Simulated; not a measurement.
# NdCr2P6, PBE: a self-consistent calculation at fixed positions

Program: an electronic-structure code (development build), plane waves with its own PAW datasets. The cell is a known structure type with other elements put in, at an estimated volume. It was generated, and needn't be a real material.

## Input

Lengths are in Å, energies in eV and positions fractional. Keys for the starting density, mixing and convergence are left out.

```yaml
crystal:
  lattice:
    - [5.96141622, 0.0, 0.0]
    - [-2.9807076, 5.16274116, 0.0]
    - [0.0, 0.0, 5.52177629]
  atoms:
    - { symbol: Nd, position: [0.0, 0.0, 0.0], spin: 3.0 }
    - { symbol: Cr, position: [0.3333, 0.6667, 0.5], spin: 3.0 }
    - { symbol: Cr, position: [0.6667, 0.3333, 0.5], spin: 3.0 }
    - { symbol: P, position: [0.3405, 0.0, 0.2647], spin: 0.0 }
    - { symbol: P, position: [0.0, 0.3405, 0.2647], spin: 0.0 }
    - { symbol: P, position: [0.6595, 0.6595, 0.2647], spin: 0.0 }
    - { symbol: P, position: [0.0, 0.6595, 0.7353], spin: 0.0 }
    - { symbol: P, position: [0.6595, 0.0, 0.7353], spin: 0.0 }
    - { symbol: P, position: [0.3405, 0.3405, 0.7353], spin: 0.0 }
kpoints:
  mp_grid: { grid: [4, 4, 3], shift: [0.0, 0.0, 0.0] }
magnetization:
  spin_polarized: true
scf:
  occupations: { method: fermi_dirac, width: 0.0299 }
hamiltonian:
  pseudopotentials: { kind: paw }
  xc: pbe
basis:
  ecutwfc: 420
```

## Result

- Free energy: -18617.2165 eV per cell, -2068.5796 eV per atom (its zero depends on the PAW datasets)
- Energy extrapolated to zero smearing: -18617.2043 eV per cell
- Valence electrons: 72
- k-points at the start of the run: 17
- Spin: collinear
- Total spin moment of the cell: about 5.9 μB

Electrons near each atom are the smooth valence density's integral over a sphere (radii in Å: Nd 1.40, Cr 1.40, P 1.39). The spheres may overlap, only waves up to 11 Å⁻¹ are summed, and the values aren't ionic charges. The spin moments are the program's own, from other spheres that don't overlap.

| Atom | Electrons | Spin moment, μB |
|---|---|---|
| Nd 1 | 12.20 | 2.70 |
| Cr 2 | 13.79 | 1.56 |
| Cr 3 | 13.79 | 1.56 |
| P 4 | 4.49 | -0.06 |
| P 5 | 4.49 | -0.06 |
| P 6 | 4.49 | -0.06 |
| P 7 | 4.49 | -0.06 |
| P 8 | 4.49 | -0.06 |
| P 9 | 4.49 | -0.06 |

Long-wave Fourier components of the smooth valence density, as its integral over the cell times exp(-iG·r), in electrons:

| h k l | d, Å | Re | Im |
|---|---|---|---|
| 0 0 1 | 5.522 | -15.6 | 0.00 |
| 0 1 0 | 5.163 | -2.02 | 0.00 |
| 1 0 0 | 5.163 | -2.02 | 0.00 |
| 1 -1 0 | 5.163 | -2.03 | 0.00 |
| 0 1 1 | 3.771 | 19.1 | 0.00 |
| 0 1 -1 | 3.771 | 19.1 | 0.00 |
| 1 0 1 | 3.771 | 19.1 | 0.00 |
| 1 0 -1 | 3.771 | 19.1 | 0.00 |
| 1 -1 1 | 3.771 | 19.2 | 0.00 |
| 1 -1 -1 | 3.771 | 19.2 | 0.00 |
| 1 1 0 | 2.981 | 20.1 | 0.00 |
| 1 -2 0 | 2.981 | 20.1 | 0.00 |
| 2 -1 0 | 2.981 | 20.1 | 0.00 |
| 0 0 2 | 2.761 | 15.1 | 0.00 |

This state isn't known to be the ground state. An open f shell has many self-consistent states, and a run often ends in a higher one.
